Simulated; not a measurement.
# Pt4Sr, r2SCAN: a self-consistent calculation at fixed positions

Program: an electronic-structure code (development build), plane waves with its own PAW datasets. The cell is a crystal's, with a point defect. It was generated, and needn't be a real material.

## Input

Lengths are in Å, energies in eV and positions fractional. Keys for the starting density, mixing and convergence are left out.

```yaml
crystal:
  lattice:
    - [5.545599, -0.008016, -0.051639]
    - [-2.779742, 4.798085, 0.110096]
    - [-0.041755, 0.078687, 4.476198]
  atoms:
    - { symbol: Pt, position: [0.516982, 0.007996, 0.482994] }
    - { symbol: Pt, position: [0.501116, 0.509954, 0.532143] }
    - { symbol: Pt, position: [0.367732, 0.709155, 0.961644] }
    - { symbol: Pt, position: [0.648165, 0.361356, 0.961] }
    - { symbol: Sr, position: [0.029913, 0.004774, 0.979165] }
kpoints:
  mp_grid: { grid: [4, 4, 4], shift: [0.0, 0.5, 0.5] }
magnetization:
  spin_polarized: false
scf:
  occupations: { method: methfessel_paxton, width: 0.0592 }
  lower_state_search: "off"
hamiltonian:
  pseudopotentials: { kind: paw }
  xc: r2scan
basis:
  ecutwfc: 500
```

## Result

- Free energy: -53702.6933 eV per cell, -10740.5387 eV per atom (its zero depends on the PAW datasets)
- Energy extrapolated to zero smearing: -53702.6935 eV per cell
- Valence electrons: 82
- k-points at the start of the run: 32
- Spin: not polarised

Electrons near each atom are the smooth valence density's integral over a sphere (radii in Å: Pt 1.40, Sr 1.40). The spheres may overlap, only waves up to 11 Å⁻¹ are summed, and the values aren't ionic charges.

| Atom | Electrons |
|---|---|
| Pt 1 | 16.94 |
| Pt 2 | 17.08 |
| Pt 3 | 16.99 |
| Pt 4 | 17.03 |
| Sr 5 | 8.03 |

Long-wave Fourier components of the smooth valence density, as its integral over the cell times exp(-iG·r), in electrons:

| h k l | d, Å | Re | Im |
|---|---|---|---|
| 1 -1 0 | 4.804 | -4.53 | -1.44 |
| 1 0 0 | 4.795 | -40.9 | 1.27 |
| 0 1 0 | 4.792 | -6.23 | 2.94 |
| 0 0 1 | 4.473 | 6.18 | 9.08 |
| 1 -1 -1 | 3.330 | -4.04 | -5.78 |
| 0 1 1 | 3.329 | -6.08 | -3.50 |
| 1 0 1 | 3.273 | 13.5 | -5.59 |
| 1 0 -1 | 3.268 | 13.4 | 2.49 |
| 1 -1 1 | 3.220 | -3.07 | -1.53 |
| 0 1 -1 | 3.214 | -4.54 | 7.44 |
| 2 -1 0 | 2.772 | 22.6 | -1.12 |
| 1 -2 0 | 2.771 | 2.61 | 6.10 |
| 1 1 0 | 2.765 | 22.7 | -5.26 |
| 2 -2 0 | 2.402 | 8.95 | -5.03 |

This state isn't known to be the ground state.
